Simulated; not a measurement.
# F6CdRh, BLYP: a self-consistent calculation at fixed positions

Program: an electronic-structure code (development build), plane waves with its own PAW datasets. The cell is a known structure type with other elements put in, then strained and with its atoms displaced. It was generated, and needn't be a real material.

## Input

Lengths are in Å, energies in eV and positions fractional. Keys for the starting density, mixing and convergence are left out.

```yaml
crystal:
  lattice:
    - [5.042442, -0.060212, -0.080636]
    - [-2.573366, 4.372686, -0.00626]
    - [-2.614742, 1.426848, 4.713673]
  atoms:
    - { symbol: F, position: [0.239081, 0.082454, 0.738838] }
    - { symbol: F, position: [0.902973, 0.399206, 0.763683] }
    - { symbol: F, position: [0.560735, 0.735867, 0.744264] }
    - { symbol: F, position: [0.750078, 0.915837, 0.248657] }
    - { symbol: F, position: [0.088313, 0.578571, 0.279257] }
    - { symbol: F, position: [0.43006, 0.275844, 0.248399] }
    - { symbol: Cd, position: [0.508781, 0.517204, 0.500762] }
    - { symbol: Rh, position: [0.02723, 0.01303, 0.016299] }
kpoints:
  mp_grid: { grid: [5, 4, 4], shift: [0.5, 0.0, 0.0] }
magnetization:
  spin_polarized: false
scf:
  occupations: { method: gaussian, width: 0.049 }
  lower_state_search: "off"
hamiltonian:
  pseudopotentials: { kind: paw }
  xc: blyp
basis:
  ecutwfc: 420
```

## Result

- Free energy: -19547.3891 eV per cell, -2443.4236 eV per atom (its zero depends on the PAW datasets)
- Energy extrapolated to zero smearing: -19547.3825 eV per cell
- Valence electrons: 79
- k-points at the start of the run: 42
- Spin: not polarised

Electrons near each atom are the smooth valence density's integral over a sphere (radii in Å: F 0.96, Cd 1.40, Rh 1.40). The spheres may overlap, only waves up to 11 Å⁻¹ are summed, and the values aren't ionic charges.

| Atom | Electrons |
|---|---|
| F 1 | 6.65 |
| F 2 | 6.69 |
| F 3 | 6.67 |
| F 4 | 6.68 |
| F 5 | 6.68 |
| F 6 | 6.70 |
| Cd 7 | 19.36 |
| Rh 8 | 15.98 |

Long-wave Fourier components of the smooth valence density, as its integral over the cell times exp(-iG·r), in electrons:

| h k l | d, Å | Re | Im |
|---|---|---|---|
| 0 0 1 | 4.686 | -4.27 | -1.18 |
| 1 -1 -1 | 4.225 | -2.81 | -0.16 |
| 0 1 0 | 4.174 | -4.25 | 0.08 |
| 1 0 0 | 4.079 | -3.77 | -1.30 |
| 1 0 -1 | 3.741 | 26.0 | -0.47 |
| 1 -1 0 | 3.704 | 27.4 | 0.85 |
| 0 1 1 | 3.657 | 27.2 | -3.89 |
| 1 -1 -2 | 2.771 | 22.0 | 4.38 |
| 0 1 -1 | 2.762 | 22.1 | -2.58 |
| 1 0 1 | 2.674 | 21.7 | -2.14 |
| 1 -2 -1 | 2.537 | 4.25 | 2.27 |
| 2 -1 -1 | 2.520 | 4.81 | -2.53 |
| 1 1 0 | 2.483 | 8.87 | -4.64 |
| 1 0 -2 | 2.398 | -2.06 | -1.78 |

This state isn't known to be the ground state.
